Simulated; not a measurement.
# Fe3As3Mn3, a composed functional: a self-consistent calculation at fixed positions

Program: an electronic-structure code (development build), plane waves with its own PAW datasets. The cell is strained, with displaced atoms. It was generated, and needn't be a real material.

## Input

Lengths are in Å, energies in eV and positions fractional. Keys for the starting density, mixing and convergence are left out.

```yaml
crystal:
  lattice:
    - [6.279219, 0.042805, 0.028715]
    - [-3.102539, 5.370377, -0.079853]
    - [0.016249, -0.042795, 3.502869]
  atoms:
    - { symbol: Fe, position: [0.211212, 0.991499, 0.003612] }
    - { symbol: Fe, position: [0.809037, 0.802134, 0.941474] }
    - { symbol: Fe, position: [0.941974, 0.245919, 0.081223] }
    - { symbol: As, position: [0.370912, 0.680511, 0.031056] }
    - { symbol: As, position: [0.635793, 0.277696, 0.952065] }
    - { symbol: As, position: [0.074582, 0.03939, 0.502145] }
    - { symbol: Mn, position: [0.573404, 0.984046, 0.467332] }
    - { symbol: Mn, position: [0.376594, 0.397922, 0.539644] }
    - { symbol: Mn, position: [0.945604, 0.559857, 0.538644] }
kpoints:
  mp_grid: { grid: [2, 2, 4], shift: [0, 0, 0] }
magnetization:
  spin_polarized: false
scf:
  occupations: { method: cold, width: 0.1746 }
hamiltonian:
  pseudopotentials: { kind: paw }
  xc: { preset: r2scan0, exx: 0.068 }
basis:
  ecutwfc: 500
```

## Result

The hybrid ran on the mesh above. Its free energy and density were then corrected to a 4×4×5 mesh, by adding the change that an r2SCAN run showed between the two meshes.

- Free energy: -39747.6364 eV per cell, -4416.4040 eV per atom (its zero depends on the PAW datasets)
- Valence electrons: 138
- k-points at the start of the run: 12
- Spin: not polarised

Electrons near each atom are the smooth valence density's integral over a sphere (radii in Å: Fe 1.40, As 1.40, Mn 1.40). The spheres may overlap, only waves up to 11 Å⁻¹ are summed, and the values aren't ionic charges.

| Atom | Electrons |
|---|---|
| Fe 1 | 16.93 |
| Fe 2 | 16.15 |
| Fe 3 | 16.25 |
| As 4 | 14.44 |
| As 5 | 14.79 |
| As 6 | 15.58 |
| Mn 7 | 14.83 |
| Mn 8 | 14.85 |
| Mn 9 | 14.48 |

Long-wave Fourier components of the smooth valence density, as its integral over the cell times exp(-iG·r), in electrons:

| h k l | d, Å | Re | Im |
|---|---|---|---|
| 1 0 0 | 5.458 | 7.27 | 0.10 |
| 1 -1 0 | 5.393 | 3.98 | -1.92 |
| 0 1 0 | 5.390 | 14.4 | -5.96 |
| 0 0 1 | 3.502 | 12.0 | 2.63 |
| 2 -1 0 | 3.139 | 8.03 | -22.4 |
| 1 1 0 | 3.138 | 6.26 | -4.57 |
| 1 -2 0 | 3.100 | 10.4 | -10.7 |
| 0 1 -1 | 2.970 | 10.9 | 9.16 |
| 1 -1 1 | 2.965 | 8.11 | 8.83 |
| 1 0 -1 | 2.953 | 4.57 | 7.93 |
| 1 0 1 | 2.942 | -2.91 | 4.26 |
| 1 -1 -1 | 2.910 | -15.3 | -5.91 |
| 0 1 1 | 2.904 | 3.02 | -1.18 |
| 2 0 0 | 2.729 | 7.85 | 10.2 |

This state isn't known to be the ground state.
